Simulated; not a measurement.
# BaMg2Li2Si2, a composed functional: a self-consistent calculation at fixed positions

Program: an electronic-structure code (development build), plane waves with its own PAW datasets. The cell matches entry 8101152 of the Crystallography Open Database, at 1.048 times its volume per atom.

## Input

Lengths are in Å, energies in eV and positions fractional. Keys for the starting density, mixing and convergence are left out.

```yaml
crystal:
  lattice:
    - [2.325424, 4.027748, 0.0]
    - [-2.325424, 4.027748, 0.0]
    - [-2.325424, 1.342579, 8.822186]
  atoms:
    - { symbol: Ba, position: [0.0, 0.0, 0.0] }
    - { symbol: Mg, position: [0.86439, 0.27122, 0.59317] }
    - { symbol: Mg, position: [0.13561, 0.72878, 0.40683] }
    - { symbol: Li, position: [0.42941, 0.14118, 0.28823] }
    - { symbol: Li, position: [0.57059, 0.85882, 0.71177] }
    - { symbol: Si, position: [0.7579, 0.4842, 0.2737] }
    - { symbol: Si, position: [0.2421, 0.5158, 0.7263] }
kpoints:
  mp_grid: { grid: [3, 3, 1], shift: [0, 0, 0] }
magnetization:
  spin_polarized: false
scf:
  occupations: { method: gaussian, width: 0.0243 }
hamiltonian:
  pseudopotentials: { kind: paw }
  xc:
    exchange: pbe
    correlation: pbe
    exx: { coeff: 0.468, omega: 0.239 }
basis:
  ecutwfc: 420
```

## Result

The hybrid ran on the mesh above. Its free energy and density were then corrected to a 5×5×2 mesh, by adding the change that a PBE run showed between the two meshes.

- Free energy: -11492.8503 eV per cell, -1641.8358 eV per atom (its zero depends on the PAW datasets)
- Valence electrons: 44
- k-points at the start of the run: 4
- Spin: not polarised

Electrons near each atom are the smooth valence density's integral over a sphere (radii in Å: Ba 1.40, Mg 1.40, Li 1.40, Si 1.40). The spheres may overlap, only waves up to 11 Å⁻¹ are summed, and the values aren't ionic charges.

| Atom | Electrons |
|---|---|
| Ba 1 | 7.33 |
| Mg 2 | 8.88 |
| Mg 3 | 8.88 |
| Li 4 | 2.74 |
| Li 5 | 2.74 |
| Si 6 | 3.15 |
| Si 7 | 3.15 |

Long-wave Fourier components of the smooth valence density, as its integral over the cell times exp(-iG·r), in electrons:

| h k l | d, Å | Re | Im |
|---|---|---|---|
| 0 0 1 | 8.822 | -9.55 | 0.00 |
| 0 0 2 | 4.411 | 3.38 | 0.00 |
| 1 1 0 | 3.982 | 11.9 | 0.00 |
| 0 1 1 | 3.982 | 12.0 | 0.00 |
| 1 0 0 | 3.982 | 11.9 | 0.00 |
| 0 1 0 | 3.853 | 1.58 | 0.00 |
| 1 0 -1 | 3.853 | 1.57 | 0.00 |
| 1 1 1 | 3.853 | 1.57 | 0.00 |
| 0 1 2 | 3.440 | -7.88 | 0.00 |
| 1 0 1 | 3.440 | -7.90 | 0.00 |
| 1 1 -1 | 3.440 | -7.90 | 0.00 |
| 0 1 -1 | 3.205 | 0.41 | 0.00 |
| 1 0 -2 | 3.205 | 0.40 | 0.00 |
| 1 1 2 | 3.205 | 0.40 | 0.00 |

This state isn't known to be the ground state.
